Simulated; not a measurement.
# Re2Ga2Si2, PBE: a self-consistent calculation at fixed positions

Program: an electronic-structure code (development build), plane waves with its own PAW datasets. The cell matches entry 4345680 of the Crystallography Open Database, at 0.996 times its volume per atom.

## Input

Lengths are in Å, energies in eV and positions fractional. Keys for the starting density, mixing and convergence are left out.

```yaml
crystal:
  lattice:
    - [3.189848, 0.0, 0.0]
    - [0.0, 3.189848, 0.0]
    - [0.0, 0.0, 8.043027]
  atoms:
    - { symbol: Re, position: [0.75, 0.75, 0.73063] }
    - { symbol: Re, position: [0.25, 0.25, 0.26937] }
    - { symbol: Ga, position: [0.25, 0.25, 0.9146] }
    - { symbol: Ga, position: [0.75, 0.75, 0.0854] }
    - { symbol: Si, position: [0.75, 0.75, 0.4152] }
    - { symbol: Si, position: [0.25, 0.25, 0.5848] }
kpoints:
  mp_grid: { grid: [6, 6, 3], shift: [0.0, 0.0, 0.5] }
magnetization:
  spin_polarized: false
scf:
  occupations: { method: fermi_dirac }
  lower_state_search: "off"
hamiltonian:
  pseudopotentials: { kind: paw }
  xc: pbe
basis:
  ecutwfc: 420
```

## Result

- Free energy: -30575.5261 eV per cell, -5095.9210 eV per atom (its zero depends on the PAW datasets)
- Energy extrapolated to zero smearing: -30575.5209 eV per cell
- Valence electrons: 64
- k-points at the start of the run: 20
- Spin: not polarised

Electrons near each atom are the smooth valence density's integral over a sphere (radii in Å: Re 1.40, Ga 1.40, Si 1.40). The spheres may overlap, only waves up to 11 Å⁻¹ are summed, and the values aren't ionic charges.

| Atom | Electrons |
|---|---|
| Re 1 | 13.93 |
| Re 2 | 13.93 |
| Ga 3 | 12.46 |
| Ga 4 | 12.46 |
| Si 5 | 3.98 |
| Si 6 | 3.98 |

Long-wave Fourier components of the smooth valence density, as its integral over the cell times exp(-iG·r), in electrons:

| h k l | d, Å | Re | Im |
|---|---|---|---|
| 0 0 1 | 8.043 | 11.9 | 0.00 |
| 0 0 2 | 4.021 | -8.69 | 0.00 |
| 0 1 1 | 2.965 | -5.93 | 0.00 |
| 0 1 -1 | 2.965 | 5.93 | 0.00 |
| 1 0 1 | 2.965 | -5.93 | 0.00 |
| 1 0 -1 | 2.965 | 5.93 | 0.00 |
| 0 0 3 | 2.681 | 4.64 | 0.00 |
| 0 1 2 | 2.499 | 16.6 | 0.00 |
| 0 1 -2 | 2.499 | -16.6 | 0.00 |
| 1 0 2 | 2.499 | 16.6 | 0.00 |
| 1 0 -2 | 2.499 | -16.6 | 0.00 |
| 1 1 0 | 2.256 | -27.0 | 0.00 |
| 1 -1 0 | 2.256 | 27.0 | 0.00 |
| 1 1 1 | 2.172 | -11.0 | 0.00 |

This state isn't known to be the ground state.
